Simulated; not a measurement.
# EuReO6Ba2, r2SCAN: a self-consistent calculation at fixed positions

Program: an electronic-structure code (development build), plane waves with its own PAW datasets. The cell is a slab in vacuum. It was generated, and needn't be a real material.

## Input

Lengths are in Å, energies in eV and positions fractional. Keys for the starting density, mixing and convergence are left out.

```yaml
crystal:
  lattice:
    - [5.912821, 0.0, 0.0]
    - [3.210565, -5.129077, 0.0]
    - [0.0, 0.0, 13.204799]
  atoms:
    - { symbol: Eu, position: [0.536964, 0.526096, 0.055412] }
    - { symbol: Re, position: [0.204255, 0.161311, 0.23897] }
    - { symbol: O, position: [0.027126, 0.082449, 0.339007] }
    - { symbol: O, position: [0.891092, 0.375449, 0.127246] }
    - { symbol: O, position: [0.401236, 0.367063, 0.158282] }
    - { symbol: O, position: [0.56614, 0.985411, 0.337753] }
    - { symbol: O, position: [5.0e-06, 0.589751, 0.321541] }
    - { symbol: O, position: [0.339035, 0.889807, 0.142136] }
    - { symbol: Ba, position: [0.502063, 0.512928, 0.324043] }
    - { symbol: Ba, position: [0.848164, 0.886716, 0.170471] }
kpoints:
  mp_grid: { grid: [4, 4, 1], shift: [0.0, 0.0, 0.0] }
magnetization:
  spin_polarized: false
scf:
  occupations: { method: fermi_dirac, width: 0.0165 }
  lower_state_search: standard
hamiltonian:
  pseudopotentials: { kind: paw }
  xc: r2scan
basis:
  ecutwfc: 500
```

## Result

- Free energy: -34997.3724 eV per cell, -3499.7372 eV per atom (its zero depends on the PAW datasets)
- Energy extrapolated to zero smearing: -34997.3676 eV per cell
- Valence electrons: 88
- k-points at the start of the run: 10
- Spin: not polarised

Electrons near each atom are the smooth valence density's integral over a sphere (radii in Å: Eu 1.40, Re 1.40, O 0.95, Ba 1.40). The spheres may overlap, only waves up to 11 Å⁻¹ are summed, and the values aren't ionic charges.

| Atom | Electrons |
|---|---|
| Eu 1 | 15.22 |
| Re 2 | 13.66 |
| O 3 | 5.59 |
| O 4 | 5.69 |
| O 5 | 5.71 |
| O 6 | 5.46 |
| O 7 | 5.48 |
| O 8 | 5.75 |
| Ba 9 | 7.35 |
| Ba 10 | 7.42 |

Long-wave Fourier components of the smooth valence density, as the integral over the cell of the density times exp(-iG·r), in electrons:

| h k l | d, Å | Re | Im |
|---|---|---|---|
| 0 0 1 | 13.205 | 18.7 | -66.1 |
| 0 0 2 | 6.602 | -22.8 | -13.4 |
| 1 1 0 | 5.231 | 5.36 | -12.2 |
| 0 1 0 | 5.129 | -6.34 | -6.72 |
| 1 0 0 | 5.012 | -9.37 | -5.82 |
| 1 1 1 | 4.864 | 3.34 | -4.01 |
| 1 1 -1 | 4.864 | 18.4 | -9.60 |
| 0 1 1 | 4.781 | -19.7 | -1.84 |
| 0 1 -1 | 4.781 | -4.71 | 2.07 |
| 1 0 1 | 4.686 | -19.0 | 2.66 |
| 1 0 -1 | 4.686 | -3.22 | 0.24 |
| 0 0 3 | 4.402 | 5.81 | -5.94 |
| 1 1 2 | 4.100 | 9.78 | -7.30 |
| 1 1 -2 | 4.100 | 20.6 | 6.16 |

This state isn't known to be the ground state. Spin polarisation was switched off, and a magnetic state may lie much lower.
